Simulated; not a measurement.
# Mg6Pt2, a composed functional: a self-consistent calculation at fixed positions

Program: an electronic-structure code (development build), plane waves with its own PAW datasets. The cell is strained, with displaced atoms. It was generated, and needn't be a real material.

## Input

Lengths are in Å, energies in eV and positions fractional. Keys for the starting density, mixing and convergence are left out.

```yaml
crystal:
  lattice:
    - [4.56244, -0.004645, -0.004446]
    - [-2.285243, 3.819166, 0.032475]
    - [-0.008084, 0.063515, 8.152374]
  atoms:
    - { symbol: Mg, position: [0.98733, 0.98962, 0.250158] }
    - { symbol: Mg, position: [0.99532, 0.010639, 0.749976] }
    - { symbol: Pt, position: [0.338469, 0.666311, 0.245404] }
    - { symbol: Pt, position: [0.668925, 0.333656, 0.755407] }
    - { symbol: Mg, position: [0.357042, 0.680609, 0.584464] }
    - { symbol: Mg, position: [0.666606, 0.325328, 0.077005] }
    - { symbol: Mg, position: [0.353309, 0.682939, 0.916265] }
    - { symbol: Mg, position: [0.657934, 0.321834, 0.41975] }
kpoints:
  mp_grid: { grid: [5, 5, 3], shift: [0.5, 0.0, 0.0] }
magnetization:
  spin_polarized: false
scf:
  occupations: { method: fermi_dirac, width: 0.0173 }
  lower_state_search: "off"
hamiltonian:
  pseudopotentials: { kind: paw }
  xc: { exchange: r2scan, correlation: pbesol }
basis:
  ecutwfc: 500
```

## Result

- Free energy: -36674.6907 eV per cell, -4584.3363 eV per atom (its zero depends on the PAW datasets)
- Energy extrapolated to zero smearing: -36674.6883 eV per cell
- Valence electrons: 96
- k-points at the start of the run: 38
- Spin: not polarised

Electrons near each atom are the smooth valence density's integral over a sphere (radii in Å: Mg 1.40, Pt 1.40). The spheres may overlap, only waves up to 11 Å⁻¹ are summed, and the values aren't ionic charges.

| Atom | Electrons |
|---|---|
| Mg 1 | 9.26 |
| Mg 2 | 9.27 |
| Pt 3 | 17.16 |
| Pt 4 | 17.19 |
| Mg 5 | 9.10 |
| Mg 6 | 9.13 |
| Mg 7 | 9.14 |
| Mg 8 | 9.08 |

Long-wave Fourier components of the smooth valence density, as its integral over the cell times exp(-iG·r), in electrons:

| h k l | d, Å | Re | Im |
|---|---|---|---|
| 0 0 1 | 8.152 | 1.17 | 0.56 |
| 0 0 2 | 4.076 | -26.8 | 0.30 |
| 1 -1 0 | 3.920 | -13.1 | 1.80 |
| 1 0 0 | 3.913 | -15.9 | 2.18 |
| 0 1 0 | 3.817 | -11.2 | 0.22 |
| 1 -1 -1 | 3.546 | -9.14 | 0.19 |
| 1 0 1 | 3.536 | -8.98 | -0.20 |
| 1 -1 1 | 3.519 | 7.35 | -0.38 |
| 1 0 -1 | 3.519 | 8.87 | 0.62 |
| 0 1 1 | 3.478 | 8.56 | 0.03 |
| 0 1 -1 | 3.436 | -9.40 | -0.04 |
| 1 -1 -2 | 2.839 | -12.5 | -1.27 |
| 1 0 2 | 2.832 | -12.6 | -0.12 |
| 1 0 -2 | 2.814 | -10.6 | 0.35 |

This state isn't known to be the ground state.
